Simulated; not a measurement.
# PtSb4La2, a composed functional: a self-consistent calculation at fixed positions

Program: an electronic-structure code (development build), plane waves with its own PAW datasets. The cell is a crystal's, with a point defect. It was generated, and needn't be a real material.

## Input

Lengths are in Å, energies in eV and positions fractional. Keys for the starting density, mixing and convergence are left out.

```yaml
crystal:
  lattice:
    - [4.389492, 0.002186, 0.016355]
    - [0.002186, 4.360712, 0.018124]
    - [0.038461, 0.042622, 10.33783]
  atoms:
    - { symbol: Pt, position: [0.73503, 0.249779, 0.996501] }
    - { symbol: Sb, position: [0.255737, 0.253666, 0.16474] }
    - { symbol: Sb, position: [0.751027, 0.750558, 0.832344] }
    - { symbol: La, position: [0.252261, 0.233723, 0.75429] }
    - { symbol: La, position: [0.744744, 0.749726, 0.246562] }
    - { symbol: Sb, position: [0.734985, 0.247963, 0.500494] }
    - { symbol: Sb, position: [0.24125, 0.746724, 0.500986] }
kpoints:
  mp_grid: { grid: [3, 3, 1], shift: [0, 0, 0] }
magnetization:
  spin_polarized: false
scf:
  occupations: { method: cold, width: 0.0329 }
hamiltonian:
  pseudopotentials: { kind: paw }
  xc: { exchange: pbesol, correlation: pbesol, exx: { coeff: 0.055 } }
basis:
  ecutwfc: 420
```

## Result

The hybrid ran on the mesh above. Its free energy and density were then corrected to a 4×4×2 mesh, by adding the change that a PBEsol run showed between the two meshes.

- Free energy: -50387.1550 eV per cell, -7198.1650 eV per atom (its zero depends on the PAW datasets)
- Valence electrons: 100
- k-points at the start of the run: 5
- Spin: not polarised

Electrons near each atom are the smooth valence density's integral over a sphere (radii in Å: Pt 1.40, Sb 1.40, La 1.40). The spheres may overlap, only waves up to 11 Å⁻¹ are summed, and the values aren't ionic charges.

| Atom | Electrons |
|---|---|
| Pt 1 | 16.93 |
| Sb 2 | 13.18 |
| Sb 3 | 13.19 |
| La 4 | 8.23 |
| La 5 | 8.21 |
| Sb 6 | 13.09 |
| Sb 7 | 13.10 |

Long-wave Fourier components of the smooth valence density, as its integral over the cell times exp(-iG·r), in electrons:

| h k l | d, Å | Re | Im |
|---|---|---|---|
| 0 0 1 | 10.337 | 3.61 | 0.64 |
| 0 0 2 | 5.169 | 12.4 | 0.29 |
| 1 0 0 | 4.389 | -2.44 | 13.9 |
| 0 1 0 | 4.361 | 0.37 | -13.9 |
| 1 0 1 | 4.051 | -8.22 | 13.8 |
| 0 1 1 | 4.030 | -6.70 | -12.8 |
| 1 0 -1 | 4.029 | 6.20 | 12.8 |
| 0 1 -1 | 4.006 | 6.72 | -14.5 |
| 0 0 3 | 3.446 | -27.8 | 0.54 |
| 1 0 2 | 3.358 | -18.1 | 11.9 |
| 0 1 2 | 3.347 | -16.2 | -12.0 |
| 1 0 -2 | 3.333 | 15.7 | 11.2 |
| 0 1 -2 | 3.319 | 15.2 | -12.4 |
| 1 1 0 | 3.095 | 2.96 | 2.87 |

This state isn't known to be the ground state.
